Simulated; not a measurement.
# N2H12B2, r2SCAN: a self-consistent calculation at fixed positions

Program: an electronic-structure code (development build), plane waves with its own PAW datasets. The cell is strained, with displaced atoms. It was generated, and needn't be a real material.

## Input

Lengths are in Å, energies in eV and positions fractional. Keys for the starting density, mixing and convergence are left out.

```yaml
crystal:
  lattice:
    - [5.422087, 0.001518, 0.000468]
    - [0.001375, 4.91108, 8.2e-05]
    - [0.000432, 8.4e-05, 5.010222]
  atoms:
    - { symbol: "N", position: [0.999344, 0.233572, 0.314896] }
    - { symbol: "N", position: [0.504201, 0.763811, 0.815546] }
    - { symbol: H, position: [0.99931, 0.456667, 0.3423] }
    - { symbol: H, position: [0.499812, 0.548708, 0.838385] }
    - { symbol: H, position: [0.140951, 0.146608, 0.395977] }
    - { symbol: H, position: [0.361325, 0.849215, 0.896894] }
    - { symbol: H, position: [0.856757, 0.141262, 0.396625] }
    - { symbol: H, position: [0.644515, 0.8531, 0.897952] }
    - { symbol: B, position: [0.999023, 0.187346, 0.00392] }
    - { symbol: B, position: [0.499362, 0.814651, 0.501914] }
    - { symbol: H, position: [0.002301, 0.956822, 0.9415] }
    - { symbol: H, position: [0.496517, 0.042868, 0.439428] }
    - { symbol: H, position: [0.185928, 0.262171, 0.901412] }
    - { symbol: H, position: [0.315198, 0.73596, 0.402184] }
    - { symbol: H, position: [0.813881, 0.263643, 0.900499] }
    - { symbol: H, position: [0.687899, 0.735217, 0.397421] }
kpoints:
  mp_grid: { grid: [4, 4, 4], shift: [0.5, 0.0, 0.0] }
magnetization:
  spin_polarized: false
scf:
  occupations: { method: fermi_dirac }
  lower_state_search: "off"
hamiltonian:
  pseudopotentials: { kind: paw }
  xc: r2scan
basis:
  ecutwfc: 500
```

## Result

- Free energy: -1277.8703 eV per cell, -79.8669 eV per atom (its zero depends on the PAW datasets)
- Energy extrapolated to zero smearing: -1277.8703 eV per cell
- Valence electrons: 28
- k-points at the start of the run: 32
- Spin: not polarised

Electrons near each atom are the smooth valence density's integral over a sphere (radii in Å: N 1.02, H 0.66, B 1.15). The spheres may overlap, only waves up to 11 Å⁻¹ are summed, and the values aren't ionic charges.

| Atom | Electrons |
|---|---|
| N 1 | 5.63 |
| N 2 | 5.66 |
| H 3 | 0.79 |
| H 4 | 0.86 |
| H 5 | 1.05 |
| H 6 | 1.05 |
| H 7 | 1.01 |
| H 8 | 1.04 |
| B 9 | 3.82 |
| B 10 | 3.79 |
| H 11 | 0.83 |
| H 12 | 0.83 |
| H 13 | 0.81 |
| H 14 | 0.82 |
| H 15 | 0.81 |
| H 16 | 0.79 |

Long-wave Fourier components of the smooth valence density, as the integral over the cell of the density times exp(-iG·r), in electrons:

| h k l | d, Å | Re | Im |
|---|---|---|---|
| 1 0 0 | 5.422 | 0.00 | 0.14 |
| 0 0 1 | 5.010 | 0.03 | -0.05 |
| 0 1 0 | 4.911 | 4.39 | 0.05 |
| 1 0 1 | 3.680 | 1.13 | -7.65 |
| 1 0 -1 | 3.679 | 1.26 | 7.79 |
| 1 1 0 | 3.641 | -0.02 | -13.6 |
| 1 -1 0 | 3.639 | 0.15 | 13.6 |
| 0 1 1 | 3.507 | -6.74 | -0.64 |
| 0 1 -1 | 3.507 | 6.67 | -0.46 |
| 1 1 1 | 2.946 | 1.91 | 0.02 |
| 1 1 -1 | 2.945 | 1.91 | -0.09 |
| 1 -1 1 | 2.944 | 1.98 | 0.24 |
| 1 -1 -1 | 2.944 | 2.03 | -0.12 |
| 2 0 0 | 2.711 | 8.74 | -0.08 |

This state isn't known to be the ground state.
